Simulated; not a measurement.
# H2BaGa2, LDA with spin-orbit coupling: a self-consistent calculation at fixed positions

Program: an electronic-structure code (development build), plane waves with its own PAW datasets. The cell matches entry 4123998 of the Crystallography Open Database, at 0.982 times its volume per atom.

## Input

Lengths are in Å, energies in eV and positions fractional. Keys for the starting density, mixing and convergence are left out.

```yaml
crystal:
  lattice:
    - [2.250463, 3.897913, 0.0]
    - [-2.250463, 3.897913, 0.0]
    - [0.0, 0.0, 4.869161]
  atoms:
    - { symbol: H, position: [0.3333, 0.3334, 0.1232] }
    - { symbol: H, position: [0.6667, 0.6666, 0.8768] }
    - { symbol: Ba, position: [0.0, 0.0, 0.0] }
    - { symbol: Ga, position: [0.3333, 0.3334, 0.468] }
    - { symbol: Ga, position: [0.6667, 0.6666, 0.532] }
kpoints:
  mp_grid: { grid: [5, 5, 4], shift: [0.0, 0.0, 0.5] }
magnetization:
  noncollinear: true
  spin_orbit: true
scf:
  occupations: { method: fermi_dirac }
hamiltonian:
  pseudopotentials: { kind: paw_fr }
  xc: lda
basis:
  ecutwfc: 420
```

## Result

- Free energy: -13232.0806 eV per cell, -2646.4161 eV per atom (its zero depends on the PAW datasets)
- Energy extrapolated to zero smearing: -13232.0730 eV per cell
- Valence electrons: 38
- k-points at the start of the run: 30
- Spin: spinor wavefunctions, with every site's spin moment under 0.01 μB

Electrons near each atom are the smooth valence density's integral over a sphere (radii in Å: H 0.66, Ba 1.40, Ga 1.40). The spheres may overlap, only waves up to 11 Å⁻¹ are summed, and the values aren't ionic charges.

| Atom | Electrons |
|---|---|
| H 1 | 0.65 |
| H 2 | 0.65 |
| Ba 3 | 7.37 |
| Ga 4 | 12.17 |
| Ga 5 | 12.17 |

Long-wave Fourier components of the smooth valence density, as its integral over the cell times exp(-iG·r), in electrons:

| h k l | d, Å | Re | Im |
|---|---|---|---|
| 0 0 1 | 4.869 | -14.3 | 0.00 |
| 0 1 0 | 3.898 | -6.09 | 0.00 |
| 1 0 0 | 3.898 | -6.08 | 0.00 |
| 1 1 0 | 3.898 | -6.08 | 0.00 |
| 0 1 1 | 3.043 | 7.96 | 0.00 |
| 0 1 -1 | 3.043 | 16.0 | 0.00 |
| 1 0 1 | 3.043 | 7.94 | 0.00 |
| 1 0 -1 | 3.043 | 16.0 | 0.00 |
| 1 1 1 | 3.043 | 16.0 | 0.00 |
| 1 1 -1 | 3.043 | 7.94 | 0.00 |
| 0 0 2 | 2.435 | 16.9 | 0.00 |
| 1 -1 0 | 2.251 | 17.7 | 0.00 |
| 1 2 0 | 2.251 | 17.7 | 0.00 |
| 2 1 0 | 2.251 | 17.7 | 0.00 |

This state isn't known to be the ground state.
